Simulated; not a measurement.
# O8GeW2Cs, PBE: a self-consistent calculation at fixed positions

Program: an electronic-structure code (development build), plane waves with its own PAW datasets. The cell is a known structure type with other elements put in, at an estimated volume. It was generated, and needn't be a real material.

## Input

Lengths are in Å, energies in eV and positions fractional. Keys for the starting density, mixing and convergence are left out.

```yaml
crystal:
  lattice:
    - [5.850858, 0.0, 0.0]
    - [-2.925429, 5.066993, 0.0]
    - [0.0, 0.0, 7.612126]
  atoms:
    - { symbol: O, position: [0.3333, 0.6667, 0.5] }
    - { symbol: O, position: [0.6667, 0.3333, 0.5] }
    - { symbol: Ge, position: [0.0, 0.0, 0.0] }
    - { symbol: W, position: [0.3333, 0.6667, 0.244] }
    - { symbol: W, position: [0.6667, 0.3333, 0.756] }
    - { symbol: O, position: [0.16, 0.84, 0.19] }
    - { symbol: O, position: [0.16, 0.32, 0.19] }
    - { symbol: O, position: [0.68, 0.84, 0.19] }
    - { symbol: O, position: [0.84, 0.16, 0.81] }
    - { symbol: O, position: [0.32, 0.16, 0.81] }
    - { symbol: O, position: [0.84, 0.68, 0.81] }
    - { symbol: Cs, position: [0.0, 0.0, 0.5] }
kpoints:
  mp_grid: { grid: [4, 4, 3], shift: [0.0, 0.0, 0.5] }
magnetization:
  spin_polarized: false
scf:
  occupations: { method: fermi_dirac }
  lower_state_search: "off"
hamiltonian:
  pseudopotentials: { kind: paw }
  xc: pbe
basis:
  ecutwfc: 420
```

## Result

- Free energy: -35276.0095 eV per cell, -2939.6675 eV per atom (its zero depends on the PAW datasets)
- Energy extrapolated to zero smearing: -35275.9603 eV per cell
- Valence electrons: 99
- k-points at the start of the run: 17
- Spin: not polarised

Electrons near each atom are the smooth valence density's integral over a sphere (radii in Å: O 0.95, Ge 1.40, W 1.40, Cs 1.40). The spheres may overlap, only waves up to 11 Å⁻¹ are summed, and the values aren't ionic charges.

| Atom | Electrons |
|---|---|
| O 1 | 5.51 |
| O 2 | 5.51 |
| Ge 3 | 12.61 |
| W 4 | 13.53 |
| W 5 | 13.53 |
| O 6 | 5.72 |
| O 7 | 5.72 |
| O 8 | 5.72 |
| O 9 | 5.72 |
| O 10 | 5.72 |
| O 11 | 5.72 |
| Cs 12 | 6.76 |

Long-wave Fourier components of the smooth valence density, as its integral over the cell times exp(-iG·r), in electrons:

| h k l | d, Å | Re | Im |
|---|---|---|---|
| 0 0 1 | 7.612 | 7.28 | 0.00 |
| 0 1 0 | 5.067 | 8.69 | 0.00 |
| 1 0 0 | 5.067 | 8.69 | 0.00 |
| 1 -1 0 | 5.067 | 8.67 | 0.00 |
| 1 0 1 | 4.218 | -10.6 | 0.00 |
| 1 0 -1 | 4.218 | 37.4 | 0.00 |
| 0 1 1 | 4.218 | 37.4 | 0.00 |
| 0 1 -1 | 4.218 | -10.6 | 0.00 |
| 1 -1 1 | 4.218 | 37.4 | 0.00 |
| 1 -1 -1 | 4.218 | -10.6 | 0.00 |
| 0 0 2 | 3.806 | -14.5 | 0.00 |
| 0 1 2 | 3.043 | 16.9 | 0.00 |
| 0 1 -2 | 3.043 | 5.36 | 0.00 |
| 1 0 2 | 3.043 | 5.36 | 0.00 |

This state isn't known to be the ground state.
